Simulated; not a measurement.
# NiCl, LDA: a self-consistent calculation at fixed positions

Program: an electronic-structure code (development build), plane waves with its own PAW datasets. The cell is a known structure type with other elements put in, at an estimated volume. It was generated, and needn't be a real material.

## Input

Lengths are in Å, energies in eV and positions fractional. Keys for the starting density, mixing and convergence are left out.

```yaml
crystal:
  lattice:
    - [0.0, 2.501579, 2.501579]
    - [2.501579, 0.0, 2.501579]
    - [2.501579, 2.501579, 0.0]
  atoms:
    - { symbol: Ni, position: [0.5, 0.5, 0.5] }
    - { symbol: Cl, position: [0.0, 0.0, 0.0] }
kpoints:
  mp_grid: { grid: [6, 6, 6], shift: [0.0, 0.0, 0.0] }
magnetization:
  spin_polarized: false
scf:
  occupations: { method: tetrahedron }
  lower_state_search: "off"
hamiltonian:
  pseudopotentials: { kind: paw }
  xc: lda
basis:
  ecutwfc: 420
```

## Result

- Free energy: -6817.1702 eV per cell, -3408.5851 eV per atom (its zero depends on the PAW datasets)
- Valence electrons: 25
- k-points at the start of the run: 16
- Spin: not polarised

Electrons near each atom are the smooth valence density's integral over a sphere (radii in Å: Ni 1.38, Cl 1.28). The spheres may overlap, only waves up to 11 Å⁻¹ are summed, and the values aren't ionic charges.

| Atom | Electrons |
|---|---|
| Ni 1 | 17.40 |
| Cl 2 | 6.25 |

Long-wave Fourier components of the smooth valence density, as its integral over the cell times exp(-iG·r), in electrons:

| h k l | d, Å | Re | Im |
|---|---|---|---|
| 0 0 1 | 2.889 | -10.1 | 0.00 |
| 0 1 0 | 2.889 | -10.1 | 0.00 |
| 1 0 0 | 2.889 | -10.1 | 0.00 |
| 1 1 1 | 2.889 | -10.1 | 0.00 |
| 0 1 1 | 2.502 | 14.9 | 0.00 |
| 1 0 1 | 2.502 | 14.9 | 0.00 |
| 1 1 0 | 2.502 | 14.9 | 0.00 |
| 0 1 -1 | 1.769 | 10.3 | 0.00 |
| 1 0 -1 | 1.769 | 10.3 | 0.00 |
| 1 1 2 | 1.769 | 10.3 | 0.00 |
| 1 2 1 | 1.769 | 10.3 | 0.00 |
| 1 -1 0 | 1.769 | 10.3 | 0.00 |
| 2 1 1 | 1.769 | 10.3 | 0.00 |
| 0 1 2 | 1.508 | -7.71 | 0.00 |

This state isn't known to be the ground state.
